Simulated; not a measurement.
# Cl6Tl2Sn, PBE: a self-consistent calculation at fixed positions

Program: an electronic-structure code (development build), plane waves with its own PAW datasets. The cell is a crystal's, with a point defect. It was generated, and needn't be a real material.

## Input

Lengths are in Å, energies in eV and positions fractional. Keys for the starting density, mixing and convergence are left out.

```yaml
crystal:
  lattice:
    - [-0.101517, 4.944304, 5.223223]
    - [4.928008, 0.0184, 5.103307]
    - [5.013698, 4.910078, -0.06729]
  atoms:
    - { symbol: Cl, position: [0.041018, 0.986399, 0.988876] }
    - { symbol: Tl, position: [0.295675, 0.225818, 0.263544] }
    - { symbol: Tl, position: [0.764792, 0.767437, 0.775657] }
    - { symbol: Cl, position: [0.778091, 0.245515, 0.196609] }
    - { symbol: Cl, position: [0.234912, 0.775626, 0.215043] }
    - { symbol: Cl, position: [0.224974, 0.770173, 0.766378] }
    - { symbol: Sn, position: [0.745216, 0.261065, 0.758132] }
    - { symbol: Cl, position: [0.265643, 0.222181, 0.762774] }
    - { symbol: Cl, position: [0.769993, 0.766312, 0.259529] }
kpoints:
  mp_grid: { grid: [3, 3, 3], shift: [0.0, 0.0, 0.5] }
magnetization:
  spin_polarized: false
scf:
  occupations: { method: fermi_dirac }
  lower_state_search: "off"
hamiltonian:
  pseudopotentials: { kind: paw }
  xc: pbe
basis:
  ecutwfc: 420
```

## Result

- Free energy: -35389.0765 eV per cell, -3932.1196 eV per atom (its zero depends on the PAW datasets)
- Energy extrapolated to zero smearing: -35388.9799 eV per cell
- Valence electrons: 82
- k-points at the start of the run: 14
- Spin: not polarised

Electrons near each atom are the smooth valence density's integral over a sphere (radii in Å: Cl 1.28, Tl 1.40, Sn 1.40). The spheres may overlap, only waves up to 11 Å⁻¹ are summed, and the values aren't ionic charges.

| Atom | Electrons |
|---|---|
| Cl 1 | 6.45 |
| Tl 2 | 11.08 |
| Tl 3 | 11.09 |
| Cl 4 | 6.12 |
| Cl 5 | 6.30 |
| Cl 6 | 6.15 |
| Sn 7 | 11.96 |
| Cl 8 | 6.16 |
| Cl 9 | 6.14 |

Long-wave Fourier components of the smooth valence density, as its integral over the cell times exp(-iG·r), in electrons:

| h k l | d, Å | Re | Im |
|---|---|---|---|
| 1 0 0 | 5.917 | 5.73 | 4.74 |
| 0 0 1 | 5.863 | 10.9 | 6.42 |
| 1 1 1 | 5.765 | 9.20 | 5.44 |
| 0 1 0 | 5.738 | 10.9 | -5.21 |
| 1 1 0 | 5.194 | 1.96 | 1.89 |
| 0 1 1 | 5.019 | 2.72 | 0.72 |
| 1 0 1 | 4.918 | -8.05 | 2.86 |
| 1 0 -1 | 3.677 | 17.1 | -0.81 |
| 2 1 1 | 3.590 | 5.07 | -6.76 |
| 0 1 -1 | 3.553 | 6.53 | 1.69 |
| 1 2 1 | 3.545 | 16.0 | -4.91 |
| 1 -1 0 | 3.518 | 6.13 | -8.11 |
| 1 1 2 | 3.508 | 6.02 | -9.87 |
| 2 1 0 | 3.148 | 4.93 | 3.09 |

This state isn't known to be the ground state.
